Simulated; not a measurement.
# Li16S8, r2SCAN: a self-consistent calculation at fixed positions

Program: an electronic-structure code (development build), plane waves with its own PAW datasets. The cell is strained, with displaced atoms. It was generated, and needn't be a real material.

## Input

Lengths are in Å, energies in eV and positions fractional. Keys for the starting density, mixing and convergence are left out.

```yaml
crystal:
  lattice:
    - [-5.654089, 0.061423, 0.063525]
    - [2.670333, 5.642986, 8.550415]
    - [2.797384, 5.539291, -2.823358]
  atoms:
    - { symbol: Li, position: [0.882423, 0.182592, 0.039602] }
    - { symbol: Li, position: [0.872798, 0.670574, 0.562728] }
    - { symbol: Li, position: [0.371641, 0.928034, 0.328311] }
    - { symbol: Li, position: [0.630545, 0.302506, 0.446008] }
    - { symbol: Li, position: [0.405845, 0.44478, 0.810624] }
    - { symbol: Li, position: [0.157482, 0.553907, 0.214327] }
    - { symbol: Li, position: [0.608664, 0.805573, 0.934121] }
    - { symbol: Li, position: [0.11584, 0.064714, 0.670494] }
    - { symbol: Li, position: [0.621885, 0.564307, 0.178642] }
    - { symbol: Li, position: [0.850101, 0.918445, 0.317515] }
    - { symbol: Li, position: [0.619463, 0.063013, 0.706637] }
    - { symbol: Li, position: [0.395688, 0.189539, 0.051831] }
    - { symbol: Li, position: [0.131739, 0.323071, 0.438553] }
    - { symbol: Li, position: [0.853523, 0.417507, 0.792933] }
    - { symbol: Li, position: [0.401273, 0.695382, 0.568746] }
    - { symbol: Li, position: [0.14841, 0.810488, 0.949558] }
    - { symbol: S, position: [0.970593, 0.98831, 0.943233] }
    - { symbol: S, position: [0.030296, 0.510473, 0.490307] }
    - { symbol: S, position: [0.497732, 0.731584, 0.263817] }
    - { symbol: S, position: [0.767974, 0.131721, 0.385831] }
    - { symbol: S, position: [0.52128, 0.255528, 0.750465] }
    - { symbol: S, position: [0.253138, 0.381474, 0.123027] }
    - { symbol: S, position: [0.775099, 0.608715, 0.871683] }
    - { symbol: S, position: [0.241404, 0.873721, 0.5822] }
kpoints:
  mp_grid: { grid: [4, 2, 3], shift: [0.0, 0.5, 0.0] }
magnetization:
  spin_polarized: false
scf:
  occupations: { method: fermi_dirac }
  lower_state_search: "off"
hamiltonian:
  pseudopotentials: { kind: paw }
  xc: r2scan
basis:
  ecutwfc: 500
```

## Result

- Free energy: -10563.0457 eV per cell, -440.1269 eV per atom (its zero depends on the PAW datasets)
- Energy extrapolated to zero smearing: -10563.0457 eV per cell
- Valence electrons: 96
- k-points at the start of the run: 12
- Spin: not polarised

Electrons near each atom are the smooth valence density's integral over a sphere (radii in Å: Li 1.40, S 1.32). The spheres may overlap, only waves up to 11 Å⁻¹ are summed, and the values aren't ionic charges.

| Atom | Electrons |
|---|---|
| Li 1 | 2.86 |
| Li 2 | 3.08 |
| Li 3 | 3.07 |
| Li 4 | 2.98 |
| Li 5 | 3.00 |
| Li 6 | 3.28 |
| Li 7 | 2.78 |
| Li 8 | 3.07 |
| Li 9 | 2.97 |
| Li 10 | 2.87 |
| Li 11 | 3.13 |
| Li 12 | 2.80 |
| Li 13 | 2.98 |
| Li 14 | 3.12 |
| Li 15 | 3.11 |
| Li 16 | 2.87 |
| S 17 | 5.45 |
| S 18 | 5.48 |
| S 19 | 5.50 |
| S 20 | 5.44 |
| S 21 | 5.52 |
| S 22 | 5.44 |
| S 23 | 5.45 |
| S 24 | 5.49 |

Long-wave Fourier components of the smooth valence density, as its integral over the cell times exp(-iG·r), in electrons:

| h k l | d, Å | Re | Im |
|---|---|---|---|
| 0 1 0 | 10.211 | -2.10 | 0.47 |
| 0 0 1 | 6.186 | -2.56 | 1.55 |
| 0 1 1 | 5.594 | 1.32 | 0.81 |
| 0 2 0 | 5.106 | 0.24 | -0.19 |
| 1 0 0 | 5.089 | -0.57 | 1.01 |
| 0 1 -1 | 5.032 | -2.66 | -3.15 |
| 1 -1 -1 | 5.002 | -0.96 | -0.98 |
| 1 0 -1 | 4.949 | 2.36 | 0.93 |
| 1 -1 0 | 4.907 | -0.98 | 1.31 |
| 1 1 0 | 4.269 | 2.80 | 1.33 |
| 0 2 1 | 4.190 | 0.80 | 1.78 |
| 1 -2 -1 | 4.142 | 2.30 | -0.33 |
| 1 1 -1 | 4.053 | -0.17 | -0.49 |
| 1 -2 0 | 3.965 | 0.11 | -0.59 |

This state isn't known to be the ground state.
